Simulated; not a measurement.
# Pt2Mn6P2, r2SCAN: a self-consistent calculation at fixed positions

Program: an electronic-structure code (development build), plane waves with its own PAW datasets. The cell is a slab in vacuum. It was generated, and needn't be a real material.

## Input

Lengths are in Å, energies in eV and positions fractional. Keys for the starting density, mixing and convergence are left out.

```yaml
crystal:
  lattice:
    - [4.158751, 0.0, 0.0]
    - [-0.026947, -4.226629, 0.0]
    - [0.0, 0.0, 23.40031638]
  atoms:
    - { symbol: Pt, position: [0.97138, 0.937167, 0.36847124] }
    - { symbol: Pt, position: [0.05245, 0.061636, 0.54517759] }
    - { symbol: Mn, position: [0.487279, 0.019181, 0.44979057] }
    - { symbol: Mn, position: [0.506548, 0.046985, 0.63675705] }
    - { symbol: Mn, position: [0.033997, 0.494398, 0.45973893] }
    - { symbol: Mn, position: [0.045385, 0.512028, 0.6364902] }
    - { symbol: Mn, position: [0.546729, 0.522811, 0.36324295] }
    - { symbol: Mn, position: [0.584436, 0.545049, 0.53942501] }
    - { symbol: P, position: [0.538783, 0.476023, 0.45239465] }
    - { symbol: P, position: [0.538959, 0.529549, 0.62582177] }
kpoints:
  mp_grid: { grid: [4, 4, 1], shift: [0.5, 0.5, 0.0] }
magnetization:
  spin_polarized: false
scf:
  occupations: { method: fermi_dirac, width: 0.0163 }
  lower_state_search: "off"
hamiltonian:
  pseudopotentials: { kind: paw }
  xc: r2scan
efield:
  axis: 3
  dipole_correction: true
basis:
  ecutwfc: 500
```

## Result

- Free energy: -50001.3496 eV per cell, -5000.1350 eV per atom (its zero depends on the PAW datasets)
- Energy extrapolated to zero smearing: -50001.3393 eV per cell
- Valence electrons: 136
- k-points at the start of the run: 8
- Spin: not polarised

Electrons near each atom are the smooth valence density's integral over a sphere (radii in Å: Pt 1.40, Mn 1.40, P 1.39). The spheres may overlap, only waves up to 11 Å⁻¹ are summed, and the values aren't ionic charges.

| Atom | Electrons |
|---|---|
| Pt 1 | 16.78 |
| Pt 2 | 16.74 |
| Mn 3 | 14.85 |
| Mn 4 | 14.63 |
| Mn 5 | 14.90 |
| Mn 6 | 14.72 |
| Mn 7 | 14.37 |
| Mn 8 | 14.94 |
| P 9 | 6.57 |
| P 10 | 6.03 |

Long-wave Fourier components of the smooth valence density, as its integral over the cell times exp(-iG·r), in electrons:

| h k l | d, Å | Re | Im |
|---|---|---|---|
| 0 0 1 | 23.400 | -110 | 0.49 |
| 0 0 2 | 11.700 | 48.0 | 0.22 |
| 0 0 3 | 7.800 | 9.34 | -2.08 |
| 0 0 4 | 5.850 | -31.3 | 3.74 |
| 0 0 5 | 4.680 | 15.6 | -3.73 |
| 0 1 0 | 4.227 | -4.80 | 0.79 |
| 0 1 1 | 4.159 | 10.7 | -1.33 |
| 0 1 -1 | 4.159 | -2.82 | 2.45 |
| 1 0 0 | 4.159 | -2.07 | 2.66 |
| 1 0 1 | 4.095 | 6.43 | -2.41 |
| 1 0 -1 | 4.095 | -3.88 | -0.64 |
| 0 1 2 | 3.975 | -10.9 | -1.14 |
| 0 1 -2 | 3.975 | 6.53 | -5.92 |
| 1 0 2 | 3.918 | -5.47 | -0.81 |

This state isn't known to be the ground state.
